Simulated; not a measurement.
# Rb2, PBE: a self-consistent calculation at fixed positions

Program: an electronic-structure code (development build), plane waves with its own PAW datasets. The cell is a known structure type with other elements put in, then strained and with its atoms displaced. It was generated, and needn't be a real material.

## Input

Lengths are in Å, energies in eV and positions fractional. Keys for the starting density, mixing and convergence are left out.

```yaml
crystal:
  lattice:
    - [-0.041999, 3.704904, 3.661705]
    - [3.613762, 0.024699, 3.595007]
    - [3.721211, 3.745654, -0.08275]
  atoms:
    - { symbol: Rb, position: [0.964037, 0.046989, 0.983168] }
    - { symbol: Rb, position: [0.537514, 0.552698, 0.502547] }
kpoints:
  mp_grid: { grid: [4, 4, 4], shift: [0.5, 0.5, 0.0] }
magnetization:
  spin_polarized: false
scf:
  occupations: { method: gaussian, width: 0.0252 }
  lower_state_search: "off"
hamiltonian:
  pseudopotentials: { kind: paw }
  xc: pbe
basis:
  ecutwfc: 420
```

## Result

- Free energy: -6533.5120 eV per cell, -3266.7560 eV per atom (its zero depends on the PAW datasets)
- Energy extrapolated to zero smearing: -6533.5111 eV per cell
- Valence electrons: 18
- k-points at the start of the run: 32
- Spin: not polarised

Electrons near each atom are the smooth valence density's integral over a sphere (radii in Å: Rb 1.40). The spheres may overlap, only waves up to 11 Å⁻¹ are summed, and the values aren't ionic charges.

| Atom | Electrons |
|---|---|
| Rb 1 | 7.48 |
| Rb 2 | 7.48 |

Long-wave Fourier components of the smooth valence density, as its integral over the cell times exp(-iG·r), in electrons:

| h k l | d, Å | Re | Im |
|---|---|---|---|
| 0 0 1 | 4.350 | -0.03 | 0.70 |
| 1 0 0 | 4.287 | 0.01 | 2.64 |
| 1 1 1 | 4.221 | 0.94 | 3.35 |
| 0 1 0 | 4.184 | 0.06 | 0.20 |
| 1 0 1 | 3.712 | 9.80 | 0.39 |
| 0 1 1 | 3.686 | 9.80 | -2.69 |
| 1 1 0 | 3.667 | 9.34 | -3.07 |
| 1 0 -1 | 2.654 | 6.90 | -0.34 |
| 1 1 2 | 2.639 | 6.30 | -1.46 |
| 0 1 -1 | 2.614 | 6.39 | -2.39 |
| 2 1 1 | 2.604 | 5.58 | -1.59 |
| 1 -1 0 | 2.593 | 6.28 | 2.00 |
| 1 2 1 | 2.549 | 5.15 | -3.42 |
| 0 1 2 | 2.260 | 0.16 | 0.70 |

This state isn't known to be the ground state.
